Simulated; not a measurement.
# Ga2SiV3Ho3, PBE +U: a self-consistent calculation at fixed positions

Program: an electronic-structure code (development build), plane waves with its own PAW datasets. The cell is a known structure type with other elements put in, at an estimated volume. It was generated, and needn't be a real material.

## Input

Lengths are in Å, energies in eV and positions fractional. Keys for the starting density, mixing and convergence are left out.

```yaml
crystal:
  lattice:
    - [3.48240849, 6.03170777, 0.0]
    - [-3.48240849, 6.03170777, 0.0]
    - [0.0, 0.0, 4.25170795]
  atoms:
    - { symbol: Ga, position: [0.3333, 0.3334, 0.0] }
    - { symbol: Ga, position: [0.6667, 0.6666, 0.0] }
    - { symbol: Si, position: [0.0, 0.0, 0.5] }
    - { symbol: V, position: [0.237, 0.763, 0.0], spin: 2.0 }
    - { symbol: V, position: [0.763, 0.0, 0.0], spin: 2.0 }
    - { symbol: V, position: [0.0, 0.237, 0.0], spin: 2.0 }
    - { symbol: Ho, position: [0.567, 0.433, 0.5], spin: 4.0 }
    - { symbol: Ho, position: [0.433, 0.0, 0.5], spin: 4.0 }
    - { symbol: Ho, position: [0.0, 0.567, 0.5], spin: 4.0 }
kpoints:
  mp_grid: { grid: [3, 3, 4], shift: [0.0, 0.0, 0.0] }
magnetization:
  spin_polarized: true
scf:
  occupations: { method: fermi_dirac }
hamiltonian:
  pseudopotentials: { kind: paw }
  xc: pbe
  hubbard:
    projectors: all-electron-ortho-atomic
    sites:
      - { species: Ho, l: f, u_eff: 4.25 }
      - { species: V, l: d, u_eff: 4.06 }
basis:
  ecutwfc: 420
```

## Result

- Free energy: -50888.9694 eV per cell, -5654.3299 eV per atom (its zero depends on the PAW datasets)
- Energy extrapolated to zero smearing: -50888.8910 eV per cell
- Valence electrons: 132
- k-points at the start of the run: 19 (the crystal's symmetry wasn't imposed)
- Spin: collinear
- Total spin moment of the cell: about 22.9 μB

Electrons near each atom are the smooth valence density's integral over a sphere (radii in Å: Ga 1.40, Si 1.40, V 1.40, Ho 1.40). The spheres may overlap, only waves up to 11 Å⁻¹ are summed, and the values aren't ionic charges. The spin moments are the program's own, from other spheres that don't overlap.

| Atom | Electrons | Spin moment, μB |
|---|---|---|
| Ga 1 | 12.34 | -0.04 |
| Ga 2 | 12.34 | -0.04 |
| Si 3 | 3.46 | -0.17 |
| V 4 | 12.03 | 2.78 |
| V 5 | 12.03 | 2.78 |
| V 6 | 12.03 | 2.78 |
| Ho 7 | 18.83 | 4.10 |
| Ho 8 | 18.83 | 4.10 |
| Ho 9 | 18.83 | 4.10 |

Long-wave Fourier components of the smooth valence density, as its integral over the cell times exp(-iG·r), in electrons:

| h k l | d, Å | Re | Im |
|---|---|---|---|
| 1 0 0 | 6.032 | -10.6 | 0.00 |
| 0 1 0 | 6.032 | -10.7 | 0.00 |
| 1 1 0 | 6.032 | -10.6 | 0.00 |
| 0 0 1 | 4.252 | 1.06 | 0.00 |
| 1 -1 0 | 3.482 | -3.22 | -6.22 |
| 2 1 0 | 3.482 | -3.22 | 6.22 |
| 1 2 0 | 3.482 | -3.22 | -6.22 |
| 1 0 1 | 3.475 | 11.4 | 0.00 |
| 1 0 -1 | 3.475 | 11.4 | 0.00 |
| 0 1 1 | 3.475 | 11.4 | 0.00 |
| 0 1 -1 | 3.475 | 11.4 | 0.00 |
| 1 1 1 | 3.475 | 11.4 | 0.00 |
| 1 1 -1 | 3.475 | 11.4 | 0.00 |
| 2 0 0 | 3.016 | 15.1 | 0.00 |

This state isn't known to be the ground state. An open f shell has many self-consistent states, and a run often ends in a higher one.
